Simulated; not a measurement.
# As4Pa2, PBE: a self-consistent calculation at fixed positions

Program: an electronic-structure code (development build), plane waves with its own PAW datasets. The cell is strained, with displaced atoms. It was generated, and needn't be a real material.

## Input

Lengths are in Å, energies in eV and positions fractional. Keys for the starting density, mixing and convergence are left out.

```yaml
crystal:
  lattice:
    - [3.885277, -0.0237, -0.014641]
    - [-0.0237, 3.932984, 0.00311]
    - [-0.029988, 0.006369, 7.985632]
  atoms:
    - { symbol: As, position: [1.9e-05, 0.498133, 0.330069] }
    - { symbol: As, position: [0.514955, 0.994173, 0.675932] }
    - { symbol: As, position: [0.981456, 0.001809, 0.000258] }
    - { symbol: As, position: [0.531267, 0.455456, 0.994627] }
    - { symbol: Pa, position: [0.986226, 0.519768, 0.739468] }
    - { symbol: Pa, position: [0.514923, 0.979728, 0.262839] }
kpoints:
  mp_grid: { grid: [5, 5, 3], shift: [0.0, 0.0, 0.0] }
magnetization:
  spin_polarized: false
scf:
  occupations: { method: fermi_dirac, width: 0.0103 }
  lower_state_search: "off"
hamiltonian:
  pseudopotentials: { kind: paw }
  xc: pbe
basis:
  ecutwfc: 420
```

## Result

- Free energy: -46724.3757 eV per cell, -7787.3960 eV per atom (its zero depends on the PAW datasets)
- Energy extrapolated to zero smearing: -46724.3755 eV per cell
- Valence electrons: 86
- k-points at the start of the run: 38
- Spin: not polarised

Electrons near each atom are the smooth valence density's integral over a sphere (radii in Å: As 1.40, Pa 1.40). The spheres may overlap, only waves up to 11 Å⁻¹ are summed, and the values aren't ionic charges.

| Atom | Electrons |
|---|---|
| As 1 | 14.37 |
| As 2 | 14.40 |
| As 3 | 14.40 |
| As 4 | 14.41 |
| Pa 5 | 9.90 |
| Pa 6 | 9.85 |

Long-wave Fourier components of the smooth valence density, as its integral over the cell times exp(-iG·r), in electrons:

| h k l | d, Å | Re | Im |
|---|---|---|---|
| 0 0 1 | 7.986 | 13.4 | 0.71 |
| 0 0 2 | 3.993 | -4.02 | 1.47 |
| 0 1 0 | 3.933 | 0.43 | -1.28 |
| 1 0 0 | 3.885 | 0.22 | 5.99 |
| 0 1 1 | 3.530 | 0.34 | 3.91 |
| 0 1 -1 | 3.526 | 1.10 | -10.7 |
| 1 0 -1 | 3.504 | 0.82 | 10.9 |
| 1 0 1 | 3.483 | -1.13 | -5.20 |
| 0 1 2 | 2.804 | 0.34 | -19.5 |
| 0 1 -2 | 2.800 | -0.70 | 11.6 |
| 1 0 -2 | 2.795 | 0.10 | -12.5 |
| 1 -1 0 | 2.781 | -8.83 | -1.79 |
| 1 0 2 | 2.774 | 1.27 | 15.7 |
| 1 1 0 | 2.747 | -7.80 | 2.24 |

This state isn't known to be the ground state.
